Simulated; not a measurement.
# S4, a composed functional: a self-consistent calculation at fixed positions

Program: an electronic-structure code (development build), plane waves with its own PAW datasets. The cell is a known structure type with other elements put in, at an estimated volume. It was generated, and needn't be a real material.

## Input

Lengths are in Å, energies in eV and positions fractional. Keys for the starting density, mixing and convergence are left out.

```yaml
crystal:
  lattice:
    - [1.563089, 2.707347, 0.0]
    - [-1.563089, 2.707347, 0.0]
    - [0.0, 0.0, 10.123631]
  atoms:
    - { symbol: S, position: [0.0, 0.0, 0.0] }
    - { symbol: S, position: [0.0, 0.0, 0.5] }
    - { symbol: S, position: [0.33333, 0.33334, 0.75] }
    - { symbol: S, position: [0.66666, 0.66667, 0.25] }
kpoints:
  mp_grid: { grid: [7, 7, 2], shift: [0.0, 0.0, 0.5] }
magnetization:
  spin_polarized: false
scf:
  occupations: { method: fermi_dirac }
  lower_state_search: "off"
hamiltonian:
  pseudopotentials: { kind: paw }
  xc: { exchange: { slater: 0.11, b88: 0.89 }, correlation: pbe }
basis:
  ecutwfc: 420
```

## Result

- Free energy: -3592.6516 eV per cell, -898.1629 eV per atom (its zero depends on the PAW datasets)
- Energy extrapolated to zero smearing: -3592.5715 eV per cell
- Valence electrons: 24
- k-points at the start of the run: 8
- Spin: not polarised

Electrons near each atom are the smooth valence density's integral over a sphere (radii in Å: S 1.32). The spheres may overlap, only waves up to 11 Å⁻¹ are summed, and the values aren't ionic charges.

| Atom | Electrons |
|---|---|
| S 1 | 4.74 |
| S 2 | 4.74 |
| S 3 | 4.74 |
| S 4 | 4.74 |

Long-wave Fourier components of the smooth valence density, as its integral over the cell times exp(-iG·r), in electrons:

| h k l | d, Å | Re | Im |
|---|---|---|---|
| 0 1 0 | 2.707 | 1.98 | 0.00 |
| 1 0 0 | 2.707 | 1.98 | 0.00 |
| 1 1 0 | 2.707 | 1.98 | 0.00 |
| 0 1 1 | 2.615 | 3.20 | 0.00 |
| 0 1 -1 | 2.615 | -3.20 | 0.00 |
| 1 0 1 | 2.615 | 3.20 | 0.00 |
| 1 0 -1 | 2.615 | -3.20 | 0.00 |
| 1 1 1 | 2.615 | -3.20 | 0.00 |
| 1 1 -1 | 2.615 | 3.20 | 0.00 |
| 0 0 4 | 2.531 | 6.84 | 0.00 |
| 0 1 2 | 2.387 | 4.36 | 0.00 |
| 0 1 -2 | 2.387 | 4.36 | 0.00 |
| 1 0 2 | 2.387 | 4.36 | 0.00 |
| 1 0 -2 | 2.387 | 4.36 | 0.00 |

This state isn't known to be the ground state.
